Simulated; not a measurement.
# RbP4As3, a composed functional: a self-consistent calculation at fixed positions

Program: an electronic-structure code (development build), plane waves with its own PAW datasets. The cell is a known structure type with other elements put in, then strained and with its atoms displaced. It was generated, and needn't be a real material.

## Input

Lengths are in Å, energies in eV and positions fractional. Keys for the starting density, mixing and convergence are left out.

```yaml
crystal:
  lattice:
    - [4.239972, 0.001143, -0.006302]
    - [0.001143, 4.252853, 0.002852]
    - [-0.015645, 0.00708, 10.546972]
  atoms:
    - { symbol: Rb, position: [0.962724, 0.084789, 0.506791] }
    - { symbol: P, position: [0.979593, 0.577209, 0.151032] }
    - { symbol: P, position: [0.550332, 0.057782, 0.168899] }
    - { symbol: P, position: [0.014822, 0.548195, 0.848533] }
    - { symbol: P, position: [0.481606, 0.986281, 0.835388] }
    - { symbol: As, position: [0.414687, 0.434653, 0.283943] }
    - { symbol: As, position: [0.575066, 0.463879, 0.690817] }
    - { symbol: As, position: [0.040849, 0.89159, 0.000878] }
kpoints:
  mp_grid: { grid: [3, 3, 1], shift: [0, 0, 0] }
magnetization:
  spin_polarized: false
scf:
  occupations: { method: fermi_dirac }
hamiltonian:
  pseudopotentials: { kind: paw }
  xc: { exchange: pbesol, correlation: pbesol, exx: { coeff: 0.137 } }
basis:
  ecutwfc: 420
```

## Result

The hybrid ran on the mesh above. Its free energy and density were then corrected to a 4×4×2 mesh, by adding the change that a PBEsol run showed between the two meshes.

- Free energy: -20653.3286 eV per cell, -2581.6661 eV per atom (its zero depends on the PAW datasets)
- Valence electrons: 74
- k-points at the start of the run: 5
- Spin: not polarised

Electrons near each atom are the smooth valence density's integral over a sphere (radii in Å: Rb 1.40, P 1.39, As 1.40). The spheres may overlap, only waves up to 11 Å⁻¹ are summed, and the values aren't ionic charges.

| Atom | Electrons |
|---|---|
| Rb 1 | 7.48 |
| P 2 | 4.67 |
| P 3 | 4.50 |
| P 4 | 4.46 |
| P 5 | 4.15 |
| As 6 | 14.27 |
| As 7 | 13.90 |
| As 8 | 14.44 |

Long-wave Fourier components of the smooth valence density, as its integral over the cell times exp(-iG·r), in electrons:

| h k l | d, Å | Re | Im |
|---|---|---|---|
| 0 0 1 | 10.547 | 7.83 | -0.46 |
| 0 0 2 | 5.274 | -7.70 | -4.06 |
| 0 1 0 | 4.253 | -8.13 | -1.51 |
| 1 0 0 | 4.240 | -3.59 | -1.69 |
| 0 1 1 | 3.946 | 7.81 | 12.8 |
| 0 1 -1 | 3.942 | 13.1 | 12.9 |
| 1 0 -1 | 3.938 | 21.7 | -4.85 |
| 1 0 1 | 3.930 | 3.05 | -4.25 |
| 0 0 3 | 3.516 | 13.7 | 4.62 |
| 0 1 2 | 3.313 | 27.5 | 12.2 |
| 1 0 -2 | 3.309 | 23.9 | -2.49 |
| 0 1 -2 | 3.308 | 28.3 | 7.11 |
| 1 0 2 | 3.300 | 37.5 | 1.57 |
| 1 1 0 | 3.003 | 22.5 | 10.6 |

This state isn't known to be the ground state.
